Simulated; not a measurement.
# H2Sc, r2SCANh: a self-consistent calculation at fixed positions

Program: an electronic-structure code (development build), plane waves with its own PAW datasets. The cell is a crystal's, with a point defect. It was generated, and needn't be a real material.

## Input

Lengths are in Å, energies in eV and positions fractional. Keys for the starting density, mixing and convergence are left out.

```yaml
crystal:
  lattice:
    - [-0.07641, 2.361063, 2.328604]
    - [2.283695, -0.044625, 2.296819]
    - [2.388535, 2.434119, -0.149465]
  atoms:
    - { symbol: H, position: [0.064221, 0.014419, 0.990227] }
    - { symbol: Sc, position: [0.230307, 0.339431, 0.200116] }
    - { symbol: H, position: [0.826165, 0.617426, 0.800452] }
kpoints:
  mp_grid: { grid: [4, 4, 4], shift: [0, 0, 0] }
magnetization:
  spin_polarized: false
scf:
  occupations: { method: fermi_dirac }
hamiltonian:
  pseudopotentials: { kind: paw }
  xc: r2scanh
basis:
  ecutwfc: 500
```

## Result

The hybrid ran on the mesh above. Its free energy and density were then corrected to a 6×7×6 mesh, by adding the change that an r2SCAN run showed between the two meshes.

- Free energy: -2172.9679 eV per cell, -724.3226 eV per atom (its zero depends on the PAW datasets)
- Valence electrons: 13
- k-points at the start of the run: 36
- Spin: not polarised

Electrons near each atom are the smooth valence density's integral over a sphere (radii in Å: H 0.66, Sc 1.40). The spheres may overlap, only waves up to 11 Å⁻¹ are summed, and the values aren't ionic charges.

| Atom | Electrons |
|---|---|
| H 1 | 0.74 |
| Sc 2 | 9.65 |
| H 3 | 0.66 |

Long-wave Fourier components of the smooth valence density, as its integral over the cell times exp(-iG·r), in electrons:

| h k l | d, Å | Re | Im |
|---|---|---|---|
| 0 0 1 | 2.890 | 2.84 | -5.15 |
| 1 0 0 | 2.776 | 1.68 | -5.57 |
| 0 1 0 | 2.724 | -2.91 | -4.38 |
| 1 1 1 | 2.658 | 1.31 | 4.62 |
| 1 0 1 | 2.418 | -4.43 | -1.96 |
| 1 1 0 | 2.380 | -4.54 | 1.63 |
| 0 1 1 | 2.369 | -4.73 | 0.92 |
| 1 0 -1 | 1.746 | 4.04 | -0.86 |
| 0 1 -1 | 1.739 | 2.66 | -2.22 |
| 1 1 2 | 1.700 | 3.77 | 0.33 |
| 1 -1 0 | 1.685 | 2.84 | 1.50 |
| 2 1 1 | 1.657 | 3.52 | -0.42 |
| 1 2 1 | 1.619 | 2.71 | -1.75 |
| 1 1 -1 | 1.489 | -1.50 | -1.68 |

This state isn't known to be the ground state.
